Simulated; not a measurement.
# N8Be4Si4, a composed functional: a self-consistent calculation at fixed positions

Program: an electronic-structure code (development build), plane waves with its own PAW datasets. The cell is a slab in vacuum. It was generated, and needn't be a real material.

## Input

Lengths are in Å, energies in eV and positions fractional. Keys for the starting density, mixing and convergence are left out.

```yaml
crystal:
  lattice:
    - [4.527892, 0.0, 0.0]
    - [-0.009166, 4.785995, 0.0]
    - [0.0, 0.0, 21.33772669]
  atoms:
    - { symbol: "N", position: [0.378497, 0.055086, 0.53062746] }
    - { symbol: "N", position: [0.867223, 0.916886, 0.46363707] }
    - { symbol: "N", position: [0.888847, 0.417618, 0.39882243] }
    - { symbol: "N", position: [0.373227, 0.586564, 0.59498663] }
    - { symbol: Be, position: [0.002725, 0.070607, 0.39908434] }
    - { symbol: Be, position: [0.501738, 0.907956, 0.60164454] }
    - { symbol: Be, position: [0.494788, 0.413489, 0.52863862] }
    - { symbol: Be, position: [0.009217, 0.585104, 0.47512434] }
    - { symbol: "N", position: [0.366849, 0.082823, 0.40210693] }
    - { symbol: "N", position: [0.879979, 0.891741, 0.59451361] }
    - { symbol: "N", position: [0.875877, 0.401932, 0.53290362] }
    - { symbol: "N", position: [0.375502, 0.594598, 0.46769702] }
    - { symbol: Si, position: [0.016056, 0.087354, 0.52936145] }
    - { symbol: Si, position: [0.502893, 0.923774, 0.4641857] }
    - { symbol: Si, position: [0.496329, 0.41823, 0.39835546] }
    - { symbol: Si, position: [0.001359, 0.564292, 0.59525883] }
kpoints:
  mp_grid: { grid: [4, 4, 1], shift: [0.5, 0.5, 0.0] }
magnetization:
  spin_polarized: false
scf:
  occupations: { method: fermi_dirac }
  lower_state_search: "off"
hamiltonian:
  pseudopotentials: { kind: paw }
  xc: { exchange: { b88: 0.48, rpbe: 0.52 }, correlation: pbe }
efield:
  axis: 3
  dipole_correction: true
basis:
  ecutwfc: 420
```

## Result

- Free energy: -6018.8208 eV per cell, -376.1763 eV per atom (its zero depends on the PAW datasets)
- Energy extrapolated to zero smearing: -6018.8206 eV per cell
- Valence electrons: 64
- k-points at the start of the run: 8
- Spin: not polarised

Electrons near each atom are the smooth valence density's integral over a sphere (radii in Å: N 1.02, Be 1.31, Si 1.40). The spheres may overlap, only waves up to 11 Å⁻¹ are summed, and the values aren't ionic charges.

| Atom | Electrons |
|---|---|
| N 1 | 5.46 |
| N 2 | 5.43 |
| N 3 | 4.91 |
| N 4 | 5.09 |
| Be 5 | 3.22 |
| Be 6 | 3.02 |
| Be 7 | 3.72 |
| Be 8 | 3.79 |
| N 9 | 5.32 |
| N 10 | 5.22 |
| N 11 | 5.52 |
| N 12 | 5.39 |
| Si 13 | 6.23 |
| Si 14 | 6.81 |
| Si 15 | 4.72 |
| Si 16 | 5.59 |

Long-wave Fourier components of the smooth valence density, as its integral over the cell times exp(-iG·r), in electrons:

| h k l | d, Å | Re | Im |
|---|---|---|---|
| 0 0 1 | 21.338 | -56.7 | -0.64 |
| 0 0 2 | 10.669 | 37.9 | 0.76 |
| 0 0 3 | 7.113 | -15.6 | -0.25 |
| 0 0 4 | 5.334 | -2.19 | -0.57 |
| 0 1 0 | 4.786 | 0.24 | 1.15 |
| 0 1 1 | 4.670 | -5.45 | -1.48 |
| 0 1 -1 | 4.670 | 4.16 | -0.72 |
| 1 0 0 | 4.528 | 0.36 | -0.72 |
| 1 0 1 | 4.429 | -0.24 | 2.01 |
| 1 0 -1 | 4.429 | -0.25 | -0.70 |
| 0 1 2 | 4.367 | 8.39 | 1.67 |
| 0 1 -2 | 4.367 | -5.27 | 0.19 |
| 0 0 5 | 4.268 | 10.9 | 1.18 |
| 1 0 2 | 4.168 | -0.01 | -2.69 |

This state isn't known to be the ground state.
